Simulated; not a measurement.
# O4CaInLi2, r2SCANh: a self-consistent calculation at fixed positions

Program: an electronic-structure code (development build), plane waves with its own PAW datasets. The cell is a known structure type with other elements put in, at an estimated volume. It was generated, and needn't be a real material.

## Input

Lengths are in Å, energies in eV and positions fractional. Keys for the starting density, mixing and convergence are left out.

```yaml
crystal:
  lattice:
    - [-2.620412, 2.620412, 3.361528]
    - [2.620412, -2.620412, 3.361528]
    - [2.620412, 2.620412, -3.361528]
  atoms:
    - { symbol: O, position: [0.348, 0.348, 0.398] }
    - { symbol: O, position: [0.652, 0.05, 0.0] }
    - { symbol: O, position: [0.95, 0.95, 0.602] }
    - { symbol: O, position: [0.05, 0.652, 0.0] }
    - { symbol: Ca, position: [0.5, 0.5, 0.0] }
    - { symbol: In, position: [0.0, 0.0, 0.0] }
    - { symbol: Li, position: [0.75, 0.25, 0.5] }
    - { symbol: Li, position: [0.25, 0.75, 0.5] }
kpoints:
  mp_grid: { grid: [3, 3, 3], shift: [0, 0, 0] }
magnetization:
  spin_polarized: false
scf:
  occupations: { method: cold, width: 0.1878 }
hamiltonian:
  pseudopotentials: { kind: paw }
  xc: r2scanh
basis:
  ecutwfc: 500
```

## Result

The hybrid ran on the mesh above. Its free energy and density were then corrected to a 4×4×5 mesh, by adding the change that an r2SCAN run showed between the two meshes.

- Free energy: -10118.3146 eV per cell, -1264.7893 eV per atom (its zero depends on the PAW datasets)
- Valence electrons: 53
- k-points at the start of the run: 6
- Spin: not polarised

Electrons near each atom are the smooth valence density's integral over a sphere (radii in Å: O 0.95, Ca 1.40, In 1.40, Li 1.40). The spheres may overlap, only waves up to 11 Å⁻¹ are summed, and the values aren't ionic charges.

| Atom | Electrons |
|---|---|
| O 1 | 5.81 |
| O 2 | 5.81 |
| O 3 | 5.81 |
| O 4 | 5.81 |
| Ca 5 | 8.42 |
| In 6 | 13.70 |
| Li 7 | 3.49 |
| Li 8 | 3.49 |

Long-wave Fourier components of the smooth valence density, as its integral over the cell times exp(-iG·r), in electrons:

| h k l | d, Å | Re | Im |
|---|---|---|---|
| 1 0 0 | 4.133 | 6.33 | 0.00 |
| 0 1 0 | 4.133 | 6.33 | 0.00 |
| 0 1 -1 | 4.133 | 6.33 | 0.00 |
| 1 0 -1 | 4.133 | 6.33 | 0.00 |
| 0 0 1 | 3.706 | 13.2 | 0.00 |
| 1 -1 0 | 3.706 | 13.2 | 0.00 |
| 1 1 -1 | 3.361 | 4.42 | 0.00 |
| 1 -1 1 | 2.620 | 1.84 | 0.00 |
| 1 -1 -1 | 2.620 | 1.84 | 0.00 |
| 0 2 -1 | 2.490 | 14.1 | -13.7 |
| 1 1 0 | 2.490 | 14.1 | 13.7 |
| 1 1 -2 | 2.490 | 14.1 | 13.7 |
| 2 0 -1 | 2.490 | 14.1 | -13.7 |
| 0 1 1 | 2.213 | -0.67 | 6.34 |

This state isn't known to be the ground state.
